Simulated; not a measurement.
# Ni2Na4O4, LDA +U: a self-consistent calculation at fixed positions

Program: an electronic-structure code (development build), plane waves with its own PAW datasets. The cell is strained, with displaced atoms. It was generated, and needn't be a real material.

## Input

Lengths are in Å, energies in eV and positions fractional. Keys for the starting density, mixing and convergence are left out.

```yaml
crystal:
  lattice:
    - [2.757893, 0.059366, -0.025333]
    - [1.272214, -4.969401, 0.06132]
    - [0.074382, 0.12083, -8.442522]
  atoms:
    - { symbol: Ni, position: [0.071493, 0.722964, 0.988444] }
    - { symbol: Ni, position: [0.902595, 0.257845, 0.470678] }
    - { symbol: Na, position: [0.417701, 0.2128, 0.127493] }
    - { symbol: Na, position: [0.675709, 0.790008, 0.644969] }
    - { symbol: Na, position: [0.218548, 0.676023, 0.331067] }
    - { symbol: Na, position: [0.878192, 0.261665, 0.807114] }
    - { symbol: O, position: [0.415174, 0.080463, 0.397768] }
    - { symbol: O, position: [0.503673, 0.967249, 0.903745] }
    - { symbol: O, position: [0.352041, 0.417774, 0.572157] }
    - { symbol: O, position: [0.693607, 0.570246, 0.094189] }
kpoints:
  mp_grid: { grid: [7, 4, 2], shift: [0.0, 0.0, 0.0] }
magnetization:
  spin_polarized: true
scf:
  occupations: { method: methfessel_paxton, width: 0.2998 }
hamiltonian:
  pseudopotentials: { kind: paw }
  xc: lda
  hubbard:
    projectors: all-electron-ortho-atomic
    sites:
      - { species: Ni, l: d, u_eff: 2.97 }
      - { species: O, l: p, u_eff: 0.0 }
    v: [{ species: [Ni, O], l: [d, p], v: 1.46, r_cut: 1.922 }]
basis:
  ecutwfc: 420
```

## Result

- Free energy: -19633.4738 eV per cell, -1963.3474 eV per atom (its zero depends on the PAW datasets)
- Energy extrapolated to zero smearing: -19633.4764 eV per cell
- Valence electrons: 96
- k-points at the start of the run: 30
- Spin: collinear, with every site's spin moment under 0.01 μB

Electrons near each atom are the smooth valence density's integral over a sphere (radii in Å: Ni 1.38, Na 1.40, O 0.95). The spheres may overlap, only waves up to 11 Å⁻¹ are summed, and the values aren't ionic charges.

| Atom | Electrons |
|---|---|
| Ni 1 | 18.65 |
| Ni 2 | 19.82 |
| Na 3 | 8.60 |
| Na 4 | 8.44 |
| Na 5 | 8.47 |
| Na 6 | 8.55 |
| O 7 | 5.82 |
| O 8 | 5.63 |
| O 9 | 5.72 |
| O 10 | 5.72 |

Long-wave Fourier components of the smooth valence density, as its integral over the cell times exp(-iG·r), in electrons:

| h k l | d, Å | Re | Im |
|---|---|---|---|
| 0 0 1 | 8.439 | -0.48 | -1.64 |
| 0 1 0 | 4.994 | -3.36 | -3.01 |
| 0 1 -1 | 4.353 | 2.24 | 18.6 |
| 0 1 1 | 4.245 | -1.33 | 25.4 |
| 0 0 2 | 4.219 | 26.4 | 5.34 |
| 0 1 -2 | 3.269 | -6.21 | -8.59 |
| 0 1 2 | 3.179 | 0.57 | 8.67 |
| 0 0 3 | 2.813 | 2.27 | -8.42 |
| 1 0 0 | 2.686 | 7.83 | 1.05 |
| 1 1 0 | 2.628 | 0.85 | 2.85 |
| 1 0 1 | 2.578 | -11.4 | -2.63 |
| 1 0 -1 | 2.542 | 12.5 | -9.15 |
| 1 1 1 | 2.515 | 1.47 | 12.7 |
| 1 1 -1 | 2.503 | -9.64 | 18.1 |

This state isn't known to be the ground state.
